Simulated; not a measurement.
# CoFe, PBE with spin-orbit coupling: a self-consistent calculation at fixed positions

Program: an electronic-structure code (development build), plane waves with its own PAW datasets. The cell is a known structure type with other elements put in, at an estimated volume. It was generated, and needn't be a real material.

## Input

Lengths are in Å, energies in eV and positions fractional. Keys for the starting density, mixing and convergence are left out.

```yaml
crystal:
  lattice:
    - [2.52326195, 0.0, 0.0]
    - [-1.26163098, 2.18520895, 0.0]
    - [0.0, 0.0, 4.08768436]
  atoms:
    - { symbol: Co, position: [0.333333333, 0.666666667, 0.25], spin: 2.43, spin_axis: [0.0, 0.0, 1.0] }
    - { symbol: Fe, position: [0.666666667, 0.333333333, 0.75], spin: 3.24, spin_axis: [0.61981, 0.0, -0.78475] }
kpoints:
  mp_grid: { grid: [8, 8, 5], shift: [0.0, 0.0, 0.0] }
magnetization:
  noncollinear: true
  spin_orbit: true
scf:
  occupations: { method: fermi_dirac }
hamiltonian:
  pseudopotentials: { kind: paw_fr }
  xc: pbe
basis:
  ecutwfc: 420
```

## Result

The moments were held by a constraint that the input above leaves out: spin_locking {"lock_directions": true}.

- Free energy: -9606.7612 eV per cell, -4803.3806 eV per atom (its zero depends on the PAW datasets)
- Energy extrapolated to zero smearing: -9606.6895 eV per cell
- Valence electrons: 33
- k-points at the start of the run: 180
- Spin: spinor wavefunctions
- Total spin moment of the cell: about (1.0, 0.0, -0.6) μB

Electrons near each atom are the smooth valence density's integral over a sphere (radii in Å: Co 1.39, Fe 1.40). The spheres may overlap, only waves up to 11 Å⁻¹ are summed, and the values aren't ionic charges. The spin moments are the program's own, under a smooth weight round each atom that overlaps its neighbours', so an atom can show some of a neighbour's spin and they needn't add up to the total.

| Atom | Electrons | Spin moment (x, y, z), μB |
|---|---|---|
| Co 1 | 17.04 | 0.01, 0.00, 0.70 |
| Fe 2 | 16.02 | 1.02, 0.00, -1.28 |

Long-wave Fourier components of the smooth valence density, as its integral over the cell times exp(-iG·r), in electrons:

| h k l | d, Å | Re | Im |
|---|---|---|---|
| 0 0 1 | 4.088 | 0.00 | -1.11 |
| 0 1 0 | 2.185 | -9.64 | 1.03 |
| 1 -1 0 | 2.185 | -9.64 | 1.03 |
| 1 0 0 | 2.185 | -9.64 | -1.03 |
| 0 0 2 | 2.044 | -18.2 | 0.00 |
| 0 1 1 | 1.927 | 14.9 | 0.59 |
| 0 1 -1 | 1.927 | -14.9 | -0.59 |
| 1 0 1 | 1.927 | -14.9 | 0.59 |
| 1 0 -1 | 1.927 | 14.9 | -0.59 |
| 1 -1 1 | 1.927 | 14.9 | 0.59 |
| 1 -1 -1 | 1.927 | -14.9 | -0.59 |
| 0 1 2 | 1.493 | 6.46 | -0.98 |
| 0 1 -2 | 1.493 | 6.46 | -0.98 |
| 1 0 2 | 1.493 | 6.46 | 0.98 |
